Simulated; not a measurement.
# SeBi2O2, PBE: a self-consistent calculation at fixed positions

Program: an electronic-structure code (development build), plane waves with its own PAW datasets. The cell is strained, with displaced atoms. It was generated, and needn't be a real material.

## Input

Lengths are in Å, energies in eV and positions fractional. Keys for the starting density, mixing and convergence are left out.

```yaml
crystal:
  lattice:
    - [0.021051, 3.882944, -0.020885]
    - [3.861756, 0.021051, 0.039917]
    - [1.878759, 1.984774, -5.980555]
  atoms:
    - { symbol: Se, position: [0.028888, 0.028112, 0.998907] }
    - { symbol: Bi, position: [0.313432, 0.353034, 0.29919] }
    - { symbol: Bi, position: [0.67025, 0.671343, 0.69284] }
    - { symbol: O, position: [0.49794, 0.97338, 0.994297] }
    - { symbol: O, position: [0.98482, 0.512598, 0.99225] }
kpoints:
  mp_grid: { grid: [5, 5, 3], shift: [0.5, 0.5, 0.5] }
magnetization:
  spin_polarized: false
scf:
  occupations: { method: fermi_dirac }
  lower_state_search: "off"
hamiltonian:
  pseudopotentials: { kind: paw }
  xc: pbe
basis:
  ecutwfc: 420
```

## Result

- Free energy: -31391.3271 eV per cell, -6278.2654 eV per atom (its zero depends on the PAW datasets)
- Energy extrapolated to zero smearing: -31391.2918 eV per cell
- Valence electrons: 58
- k-points at the start of the run: 38
- Spin: not polarised

Electrons near each atom are the smooth valence density's integral over a sphere (radii in Å: Se 1.40, Bi 1.40, O 0.95). The spheres may overlap, only waves up to 11 Å⁻¹ are summed, and the values aren't ionic charges.

| Atom | Electrons |
|---|---|
| Se 1 | 15.81 |
| Bi 2 | 12.65 |
| Bi 3 | 12.64 |
| O 4 | 5.73 |
| O 5 | 5.72 |

Long-wave Fourier components of the smooth valence density, as the integral over the cell of the density times exp(-iG·r), in electrons:

| h k l | d, Å | Re | Im |
|---|---|---|---|
| 0 0 1 | 5.989 | 17.1 | 0.36 |
| 1 0 1 | 3.705 | -1.52 | -2.63 |
| 0 1 0 | 3.697 | 1.67 | -0.13 |
| 1 0 0 | 3.682 | 3.68 | -2.16 |
| 0 1 1 | 3.652 | 0.18 | -0.29 |
| 0 0 2 | 2.994 | 7.09 | 0.27 |
| 0 1 -1 | 2.805 | 24.1 | -2.17 |
| 1 0 2 | 2.799 | 23.0 | 0.11 |
| 1 0 -1 | 2.768 | 24.1 | -1.20 |
| 1 1 1 | 2.753 | 15.2 | -4.67 |
| 0 1 2 | 2.747 | 23.2 | -1.05 |
| 1 -1 0 | 2.723 | 15.8 | 1.66 |
| 1 1 0 | 2.508 | -5.27 | -3.90 |
| 1 -1 1 | 2.500 | -0.68 | -0.78 |

This state isn't known to be the ground state.
